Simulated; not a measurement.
# TbO3Cr, RPBE with spin-orbit coupling: a self-consistent calculation at fixed positions

Program: an electronic-structure code (development build), plane waves with its own PAW datasets. The cell is a known structure type with other elements put in, at an estimated volume. It was generated, and needn't be a real material.

## Input

Lengths are in Å, energies in eV and positions fractional. Keys for the starting density, mixing and convergence are left out.

```yaml
crystal:
  lattice:
    - [3.83970022, 0.0, 0.0]
    - [0.0, 3.83970022, 0.0]
    - [0.0, 0.0, 3.83970022]
  atoms:
    - { symbol: Tb, position: [0.0, 0.0, 0.0], spin: 6, spin_axis: [0.0, 0.0, 1.0] }
    - { symbol: O, position: [0.5, 0.5, 0.0] }
    - { symbol: O, position: [0.0, 0.5, 0.5] }
    - { symbol: O, position: [0.5, 0.0, 0.5] }
    - { symbol: Cr, position: [0.5, 0.5, 0.5], spin: -3, spin_axis: [0.0, 0.0, 1.0] }
kpoints:
  mp_grid: { grid: [5, 5, 5], shift: [0.0, 0.0, 0.0] }
magnetization:
  noncollinear: true
  spin_orbit: true
scf:
  occupations: { method: gaussian, width: 0.2094 }
hamiltonian:
  pseudopotentials: { kind: paw_fr }
  xc: rpbe
basis:
  ecutwfc: 420
```

## Result

- Free energy: -15060.9483 eV per cell, -3012.1897 eV per atom (its zero depends on the PAW datasets)
- Energy extrapolated to zero smearing: -15060.8649 eV per cell
- Valence electrons: 51
- k-points at the start of the run: 18
- Spin: spinor wavefunctions
- Total spin moment of the cell: about (0.0, 0.0, 2.9) μB

Electrons near each atom are the smooth valence density's integral over a sphere (radii in Å: Tb 1.40, O 0.95, Cr 1.40). The spheres may overlap, only waves up to 11 Å⁻¹ are summed, and the values aren't ionic charges. The spin moments are the program's own, under a smooth weight round each atom that overlaps its neighbours', so an atom can show some of a neighbour's spin and they needn't add up to the total.

| Atom | Electrons | Spin moment (x, y, z), μB |
|---|---|---|
| Tb 1 | 16.57 | 0.00, 0.00, 5.43 |
| O 2 | 5.75 | 0.00, 0.00, -0.30 |
| O 3 | 5.75 | 0.00, 0.00, -0.29 |
| O 4 | 5.75 | 0.00, 0.00, -0.29 |
| Cr 5 | 14.69 | 0.00, 0.00, -2.29 |

Long-wave Fourier components of the smooth valence density, as the integral over the cell of the density times exp(-iG·r), in electrons:

| h k l | d, Å | Re | Im |
|---|---|---|---|
| 0 0 1 | 3.840 | -2.20 | 0.00 |
| 0 1 0 | 3.840 | -2.20 | 0.00 |
| 1 0 0 | 3.840 | -2.20 | 0.00 |
| 0 1 1 | 2.715 | 15.1 | 0.00 |
| 0 1 -1 | 2.715 | 15.1 | 0.00 |
| 1 0 1 | 2.715 | 15.1 | 0.00 |
| 1 0 -1 | 2.715 | 15.1 | 0.00 |
| 1 1 0 | 2.715 | 15.1 | 0.00 |
| 1 -1 0 | 2.715 | 15.1 | 0.00 |
| 1 1 1 | 2.217 | 11.8 | 0.00 |
| 1 1 -1 | 2.217 | 11.8 | 0.00 |
| 1 -1 1 | 2.217 | 11.8 | 0.00 |
| 1 -1 -1 | 2.217 | 11.8 | 0.00 |
| 0 0 2 | 1.920 | 22.1 | 0.00 |

This state isn't known to be the ground state. An open f shell has many self-consistent states, and a run often ends in a higher one.
